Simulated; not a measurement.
# Sn2Ta2S4, r2SCAN: a self-consistent calculation at fixed positions

Program: an electronic-structure code (development build), plane waves with its own PAW datasets. The cell is a crystal's, with a point defect. It was generated, and needn't be a real material. It carries a charge of -2 e.

## Input

Lengths are in Å, energies in eV and positions fractional. Keys for the starting density, mixing and convergence are left out.

```yaml
crystal:
  lattice:
    - [1.630814, 2.825619, -0.00137]
    - [-1.63338, 2.827101, -0.0009]
    - [-0.002478, -0.006914, 17.219774]
  atoms:
    - { symbol: Sn, position: [0.335011, 0.394463, 0.254564] }
    - { symbol: Ta, position: [0.647247, 0.714906, 0.751511] }
    - { symbol: S, position: [0.990416, 0.983775, 0.177681] }
    - { symbol: S, position: [0.00603, 0.023577, 0.644731] }
    - { symbol: S, position: [0.998096, 0.905152, 0.327088] }
    - { symbol: S, position: [0.037884, 0.955249, 0.840004] }
    - { symbol: Sn, position: [0.999704, 0.966486, 0.013091] }
    - { symbol: Ta, position: [0.073216, 0.95238, 0.495755] }
kpoints:
  mp_grid: { grid: [6, 6, 1], shift: [0.0, 0.5, 0.0] }
magnetization:
  spin_polarized: false
scf:
  occupations: { method: fermi_dirac }
  lower_state_search: "off"
hamiltonian:
  pseudopotentials: { kind: paw }
  xc: r2scan
total_charge: -2
basis:
  ecutwfc: 500
```

## Result

- Free energy: -35559.4877 eV per cell, -4444.9360 eV per atom (its zero depends on the PAW datasets)
- Energy extrapolated to zero smearing: -35559.4342 eV per cell
- Valence electrons: 80
- k-points at the start of the run: 18
- Spin: not polarised

Electrons near each atom are the smooth valence density's integral over a sphere (radii in Å: Sn 1.40, Ta 1.40, S 1.32). The spheres may overlap, only waves up to 11 Å⁻¹ are summed, and the values aren't ionic charges.

| Atom | Electrons |
|---|---|
| Sn 1 | 13.75 |
| Ta 2 | 11.50 |
| S 3 | 6.05 |
| S 4 | 5.54 |
| S 5 | 6.31 |
| S 6 | 5.76 |
| Sn 7 | 12.29 |
| Ta 8 | 10.91 |

Long-wave Fourier components of the smooth valence density, as the integral over the cell of the density times exp(-iG·r), in electrons:

| h k l | d, Å | Re | Im |
|---|---|---|---|
| 0 0 1 | 17.220 | 0.07 | -3.33 |
| 0 0 2 | 8.610 | -10.1 | -0.69 |
| 0 0 3 | 5.740 | 1.26 | 1.44 |
| 0 0 4 | 4.305 | 29.8 | -5.03 |
| 0 0 5 | 3.444 | 1.78 | -7.79 |
| 0 0 6 | 2.870 | 8.02 | -0.24 |
| 0 1 0 | 2.828 | 14.7 | 6.52 |
| 1 1 0 | 2.826 | 17.3 | 5.16 |
| 1 0 0 | 2.826 | 14.8 | -4.87 |
| 0 1 -1 | 2.791 | 11.2 | -3.61 |
| 0 1 1 | 2.790 | -7.29 | 3.83 |
| 1 1 -1 | 2.789 | -12.3 | 5.84 |
| 1 1 1 | 2.789 | 15.7 | -1.64 |
| 1 0 -1 | 2.789 | 12.9 | 3.68 |

This state isn't known to be the ground state.
